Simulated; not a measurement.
# Mg2Na2As2, PBE: a self-consistent calculation at fixed positions

Program: an electronic-structure code (development build), plane waves with its own PAW datasets. The cell is disordered. It was generated, and needn't be a real material.

## Input

Lengths are in Å, energies in eV and positions fractional. Keys for the starting density, mixing and convergence are left out.

```yaml
crystal:
  lattice:
    - [5.720289, -0.444264, 0.108279]
    - [-0.175525, 5.862852, -0.527257]
    - [-0.071331, -0.898846, 4.327161]
  atoms:
    - { symbol: Mg, position: [0.373897, 0.170628, 0.893263] }
    - { symbol: Mg, position: [0.52428, 0.814851, 0.35378] }
    - { symbol: Na, position: [0.85895, 0.03331, 0.955042] }
    - { symbol: Na, position: [0.007837, 0.657839, 0.300208] }
    - { symbol: As, position: [0.319842, 0.588995, 0.766777] }
    - { symbol: As, position: [0.75465, 0.420563, 0.713843] }
kpoints:
  mp_grid: { grid: [3, 3, 4], shift: [0.5, 0.0, 0.5] }
magnetization:
  spin_polarized: false
scf:
  occupations: { method: fermi_dirac }
  lower_state_search: "off"
hamiltonian:
  pseudopotentials: { kind: paw }
  xc: pbe
basis:
  ecutwfc: 420
```

## Result

- Free energy: -16532.6019 eV per cell, -2755.4337 eV per atom (its zero depends on the PAW datasets)
- Energy extrapolated to zero smearing: -16532.5668 eV per cell
- Valence electrons: 68
- k-points at the start of the run: 18
- Spin: not polarised

Electrons near each atom are the smooth valence density's integral over a sphere (radii in Å: Mg 1.40, Na 1.40, As 1.40). The spheres may overlap, only waves up to 11 Å⁻¹ are summed, and the values aren't ionic charges.

| Atom | Electrons |
|---|---|
| Mg 1 | 8.85 |
| Mg 2 | 8.88 |
| Na 3 | 8.33 |
| Na 4 | 8.40 |
| As 5 | 13.96 |
| As 6 | 13.87 |

Long-wave Fourier components of the smooth valence density, as the integral over the cell of the density times exp(-iG·r), in electrons:

| h k l | d, Å | Re | Im |
|---|---|---|---|
| 1 0 0 | 5.704 | -6.99 | 2.19 |
| 0 1 0 | 5.604 | -11.8 | 6.05 |
| 1 -1 0 | 4.232 | -8.37 | 2.23 |
| 0 0 1 | 4.230 | 4.79 | 17.3 |
| 0 1 -1 | 3.974 | -5.19 | 3.02 |
| 1 1 0 | 3.798 | 5.31 | 2.26 |
| 1 0 -1 | 3.421 | 0.30 | 4.13 |
| 1 0 1 | 3.375 | 3.44 | -10.1 |
| 1 -1 1 | 3.362 | 9.65 | 1.97 |
| 1 1 -1 | 3.168 | 1.26 | -6.52 |
| 0 1 1 | 2.986 | 23.3 | -21.9 |
| 2 0 0 | 2.852 | -4.39 | 18.6 |
| 0 2 0 | 2.802 | 4.21 | -9.89 |
| 0 2 -1 | 2.728 | 2.27 | -25.1 |

This state isn't known to be the ground state.
